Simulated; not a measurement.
# Sn2Sc2Ag2, HSE06: a self-consistent calculation at fixed positions

Program: an electronic-structure code (development build), plane waves with its own PAW datasets. The cell is a known structure type with other elements put in, at an estimated volume. It was generated, and needn't be a real material.

## Input

Lengths are in Å, energies in eV and positions fractional. Keys for the starting density, mixing and convergence are left out.

```yaml
crystal:
  lattice:
    - [4.596438, 0.0, 0.0]
    - [-2.298219, 3.980634, 0.0]
    - [0.0, 0.0, 7.171832]
  atoms:
    - { symbol: Sn, position: [0.3333, 0.6667, 0.279] }
    - { symbol: Sn, position: [0.6666, 0.3333, 0.779] }
    - { symbol: Sc, position: [0.0, 0.0, 0.0] }
    - { symbol: Sc, position: [0.0, 0.0, 0.5] }
    - { symbol: Ag, position: [0.3333, 0.6667, 0.685] }
    - { symbol: Ag, position: [0.6666, 0.3333, 0.185] }
kpoints:
  mp_grid: { grid: [3, 3, 2], shift: [0, 0, 0] }
magnetization:
  spin_polarized: false
scf:
  occupations: { method: gaussian, width: 0.0144 }
hamiltonian:
  pseudopotentials: { kind: paw }
  xc: hse06
basis:
  ecutwfc: 420
```

## Result

The hybrid ran on the mesh above. Its free energy and density were then corrected to a 5×5×3 mesh, by adding the change that a PBE run showed between the two meshes.

- Free energy: -31519.2767 eV per cell, -5253.2128 eV per atom (its zero depends on the PAW datasets)
- Valence electrons: 88
- k-points at the start of the run: 8
- Spin: not polarised

Electrons near each atom are the smooth valence density's integral over a sphere (radii in Å: Sn 1.40, Sc 1.40, Ag 1.40). The spheres may overlap, only waves up to 11 Å⁻¹ are summed, and the values aren't ionic charges.

| Atom | Electrons |
|---|---|
| Sn 1 | 12.39 |
| Sn 2 | 12.39 |
| Sc 3 | 9.31 |
| Sc 4 | 9.31 |
| Ag 5 | 18.26 |
| Ag 6 | 18.26 |

Long-wave Fourier components of the smooth valence density, as the integral over the cell of the density times exp(-iG·r), in electrons:

| h k l | d, Å | Re | Im |
|---|---|---|---|
| 0 1 0 | 3.981 | -9.69 | 0.00 |
| 1 0 0 | 3.981 | -9.71 | -0.01 |
| 1 -1 0 | 3.981 | -9.71 | -0.01 |
| 0 0 2 | 3.586 | -22.7 | -14.0 |
| 0 1 1 | 3.481 | -6.46 | -12.5 |
| 0 1 -1 | 3.481 | 6.46 | -12.5 |
| 1 0 1 | 3.481 | 6.45 | 12.5 |
| 1 0 -1 | 3.481 | -6.46 | 12.5 |
| 1 -1 1 | 3.481 | -6.45 | -12.5 |
| 1 -1 -1 | 3.481 | 6.46 | -12.5 |
| 0 1 2 | 2.664 | 25.7 | 5.74 |
| 0 1 -2 | 2.664 | 25.7 | -5.74 |
| 1 0 2 | 2.664 | 25.7 | 5.74 |
| 1 0 -2 | 2.664 | 25.8 | -5.74 |

This state isn't known to be the ground state.
